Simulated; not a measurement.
# Cl6B2, HSE06: a self-consistent calculation at fixed positions

Program: an electronic-structure code (development build), plane waves with its own PAW datasets. The cell is a known structure type with other elements put in, then strained and with its atoms displaced. It was generated, and needn't be a real material.

## Input

Lengths are in Å, energies in eV and positions fractional. Keys for the starting density, mixing and convergence are left out.

```yaml
crystal:
  lattice:
    - [6.210538, 0.036, 0.037182]
    - [-3.074092, 5.177638, 0.143233]
    - [0.039841, 0.200218, 6.670197]
  atoms:
    - { symbol: Cl, position: [0.342161, 0.004563, 0.247576] }
    - { symbol: Cl, position: [0.33616, 0.330264, 0.7688] }
    - { symbol: Cl, position: [0.98756, 0.323463, 0.255811] }
    - { symbol: Cl, position: [0.677332, 0.994934, 0.751863] }
    - { symbol: Cl, position: [0.671426, 0.67991, 0.249362] }
    - { symbol: Cl, position: [0.995292, 0.664695, 0.749051] }
    - { symbol: B, position: [0.336738, 0.674832, 0.25654] }
    - { symbol: B, position: [0.674474, 0.342108, 0.759642] }
kpoints:
  mp_grid: { grid: [2, 2, 2], shift: [0, 0, 0] }
magnetization:
  spin_polarized: false
scf:
  occupations: { method: fermi_dirac, width: 0.0275 }
hamiltonian:
  pseudopotentials: { kind: paw }
  xc: hse06
basis:
  ecutwfc: 420
```

## Result

The hybrid ran on the mesh above. Its free energy and density were then corrected to a 4×4×3 mesh, by adding the change that a PBE run showed between the two meshes.

- Free energy: -6795.2330 eV per cell, -849.4041 eV per atom (its zero depends on the PAW datasets)
- Valence electrons: 48
- k-points at the start of the run: 8
- Spin: not polarised

Electrons near each atom are the smooth valence density's integral over a sphere (radii in Å: Cl 1.28, B 1.15). The spheres may overlap, only waves up to 11 Å⁻¹ are summed, and the values aren't ionic charges.

| Atom | Electrons |
|---|---|
| Cl 1 | 6.16 |
| Cl 2 | 6.11 |
| Cl 3 | 6.09 |
| Cl 4 | 6.11 |
| Cl 5 | 6.11 |
| Cl 6 | 6.16 |
| B 7 | 2.25 |
| B 8 | 2.28 |

Long-wave Fourier components of the smooth valence density, as its integral over the cell times exp(-iG·r), in electrons:

| h k l | d, Å | Re | Im |
|---|---|---|---|
| 0 0 1 | 6.660 | 0.69 | -0.04 |
| 1 0 0 | 5.355 | -1.84 | 1.19 |
| 1 -1 0 | 5.302 | -1.67 | 0.36 |
| 0 1 0 | 5.188 | -1.22 | 0.05 |
| 1 0 1 | 4.260 | -3.36 | 0.04 |
| 0 1 1 | 4.220 | 2.64 | -1.18 |
| 1 -1 -1 | 4.192 | -2.54 | -1.00 |
| 1 -1 1 | 4.106 | 3.71 | 0.40 |
| 1 0 -1 | 4.092 | 2.06 | -0.75 |
| 0 1 -1 | 3.977 | -2.65 | 0.22 |
| 0 0 2 | 3.330 | -26.0 | 1.37 |
| 2 -1 0 | 3.105 | -9.38 | 0.22 |
| 1 1 0 | 3.036 | -8.69 | -0.13 |
| 1 -2 0 | 3.007 | -7.55 | 0.36 |

This state isn't known to be the ground state.
